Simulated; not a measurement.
# Cs2La2Ag2Se6, PBE: a self-consistent calculation at fixed positions

Program: an electronic-structure code (development build), plane waves with its own PAW datasets. The cell is a known structure type with other elements put in, at an estimated volume. It was generated, and needn't be a real material.

## Input

Lengths are in Å, energies in eV and positions fractional. Keys for the starting density, mixing and convergence are left out.

```yaml
crystal:
  lattice:
    - [4.311378, 0.0, 0.0]
    - [2.155689, -8.001954, 0.0]
    - [0.0, 0.0, -11.081437]
  atoms:
    - { symbol: Cs, position: [0.74485, 0.5103, 0.75] }
    - { symbol: Cs, position: [0.25515, 0.4897, 0.25] }
    - { symbol: La, position: [0.0, 0.0, 0.0] }
    - { symbol: La, position: [0.0, 0.0, 0.5] }
    - { symbol: Ag, position: [0.45835, 0.0833, 0.75] }
    - { symbol: Ag, position: [0.54165, 0.9167, 0.25] }
    - { symbol: Se, position: [0.06044, 0.87912, 0.75] }
    - { symbol: Se, position: [0.93956, 0.12088, 0.25] }
    - { symbol: Se, position: [0.37864, 0.24272, 0.96002] }
    - { symbol: Se, position: [0.62136, 0.75728, 0.46002] }
    - { symbol: Se, position: [0.62136, 0.75728, 0.03998] }
    - { symbol: Se, position: [0.37864, 0.24272, 0.53998] }
kpoints:
  mp_grid: { grid: [4, 3, 2], shift: [0.5, 0.0, 0.0] }
magnetization:
  spin_polarized: false
scf:
  occupations: { method: fermi_dirac, width: 0.0251 }
  lower_state_search: "off"
hamiltonian:
  pseudopotentials: { kind: paw }
  xc: pbe
basis:
  ecutwfc: 420
```

## Result

- Free energy: -71851.0608 eV per cell, -5987.5884 eV per atom (its zero depends on the PAW datasets)
- Energy extrapolated to zero smearing: -71851.0402 eV per cell
- Valence electrons: 174
- k-points at the start of the run: 12
- Spin: not polarised

Electrons near each atom are the smooth valence density's integral over a sphere (radii in Å: Cs 1.40, La 1.40, Ag 1.40, Se 1.40). The spheres may overlap, only waves up to 11 Å⁻¹ are summed, and the values aren't ionic charges.

| Atom | Electrons |
|---|---|
| Cs 1 | 6.71 |
| Cs 2 | 6.71 |
| La 3 | 8.22 |
| La 4 | 8.22 |
| Ag 5 | 18.05 |
| Ag 6 | 18.05 |
| Se 7 | 15.03 |
| Se 8 | 15.03 |
| Se 9 | 15.02 |
| Se 10 | 15.02 |
| Se 11 | 15.02 |
| Se 12 | 15.02 |

Long-wave Fourier components of the smooth valence density, as its integral over the cell times exp(-iG·r), in electrons:

| h k l | d, Å | Re | Im |
|---|---|---|---|
| 0 1 0 | 8.002 | 59.0 | 0.00 |
| 0 1 1 | 6.487 | 10.8 | 0.00 |
| 0 1 -1 | 6.487 | -10.8 | 0.00 |
| 0 0 2 | 5.541 | -8.60 | 0.00 |
| 0 1 2 | 4.555 | -20.3 | 0.00 |
| 0 1 -2 | 4.555 | -20.3 | 0.00 |
| 1 0 0 | 4.163 | -30.7 | 0.00 |
| 1 1 0 | 4.163 | -30.7 | 0.00 |
| 0 2 0 | 4.001 | -13.5 | 0.00 |
| 1 0 1 | 3.897 | 16.5 | 0.00 |
| 1 0 -1 | 3.897 | -16.5 | 0.00 |
| 1 1 1 | 3.897 | -16.5 | 0.00 |
| 1 1 -1 | 3.897 | 16.5 | 0.00 |
| 0 2 1 | 3.763 | 2.46 | 0.00 |

This state isn't known to be the ground state.
